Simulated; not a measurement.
# Zr2Ru2, PBE with spin-orbit coupling: a self-consistent calculation at fixed positions

Program: an electronic-structure code (development build), plane waves with its own PAW datasets. The cell is a known structure type with other elements put in, at an estimated volume. It was generated, and needn't be a real material.

## Input

Lengths are in Å, energies in eV and positions fractional. Keys for the starting density, mixing and convergence are left out.

```yaml
crystal:
  lattice:
    - [3.28183779, 0.0, 3.28183779]
    - [0.0, 3.28183779, 0.0]
    - [3.28183779, 0.0, -3.28183779]
  atoms:
    - { symbol: Zr, position: [0.0, 0.5, 0.5] }
    - { symbol: Zr, position: [0.5, 0.5, 0.0] }
    - { symbol: Ru, position: [0.0, 0.0, 0.0], spin: 2, spin_axis: [0.70711, 0.0, -0.70711] }
    - { symbol: Ru, position: [0.5, 0.0, 0.5], spin: -2, spin_axis: [0.70711, 0.0, -0.70711] }
kpoints:
  mp_grid: { grid: [4, 6, 4], shift: [0.5, 0.0, 0.5] }
magnetization:
  noncollinear: true
  spin_orbit: true
scf:
  occupations: { method: fermi_dirac, width: 0.0226 }
hamiltonian:
  pseudopotentials: { kind: paw_fr }
  xc: pbe
basis:
  ecutwfc: 420
```

## Result

- Free energy: -20132.4797 eV per cell, -5033.1199 eV per atom (its zero depends on the PAW datasets)
- Energy extrapolated to zero smearing: -20132.4786 eV per cell
- Valence electrons: 56
- k-points at the start of the run: 16
- Spin: spinor wavefunctions, with every site's spin moment under 0.01 μB

Electrons near each atom are the smooth valence density's integral over a sphere (radii in Å: Zr 1.40, Ru 1.40). The spheres may overlap, only waves up to 11 Å⁻¹ are summed, and the values aren't ionic charges.

| Atom | Electrons |
|---|---|
| Zr 1 | 10.15 |
| Zr 2 | 10.15 |
| Ru 3 | 15.18 |
| Ru 4 | 15.18 |

Long-wave Fourier components of the smooth valence density, as its integral over the cell times exp(-iG·r), in electrons:

| h k l | d, Å | Re | Im |
|---|---|---|---|
| 0 1 0 | 3.282 | 7.86 | 0.00 |
| 1 0 1 | 3.282 | 7.83 | 0.00 |
| 1 0 -1 | 3.282 | 7.83 | 0.00 |
| 0 0 2 | 2.321 | 22.6 | 0.00 |
| 1 1 1 | 2.321 | 22.6 | 0.00 |
| 1 1 -1 | 2.321 | 22.6 | 0.00 |
| 1 -1 1 | 2.321 | 22.6 | 0.00 |
| 1 -1 -1 | 2.321 | 22.6 | 0.00 |
| 2 0 0 | 2.321 | 22.6 | 0.00 |
| 0 1 2 | 1.895 | 4.72 | 0.00 |
| 0 1 -2 | 1.895 | 4.72 | 0.00 |
| 2 1 0 | 1.895 | 4.72 | 0.00 |
| 2 -1 0 | 1.895 | 4.72 | 0.00 |
| 0 2 0 | 1.641 | 11.5 | 0.00 |

This state isn't known to be the ground state.
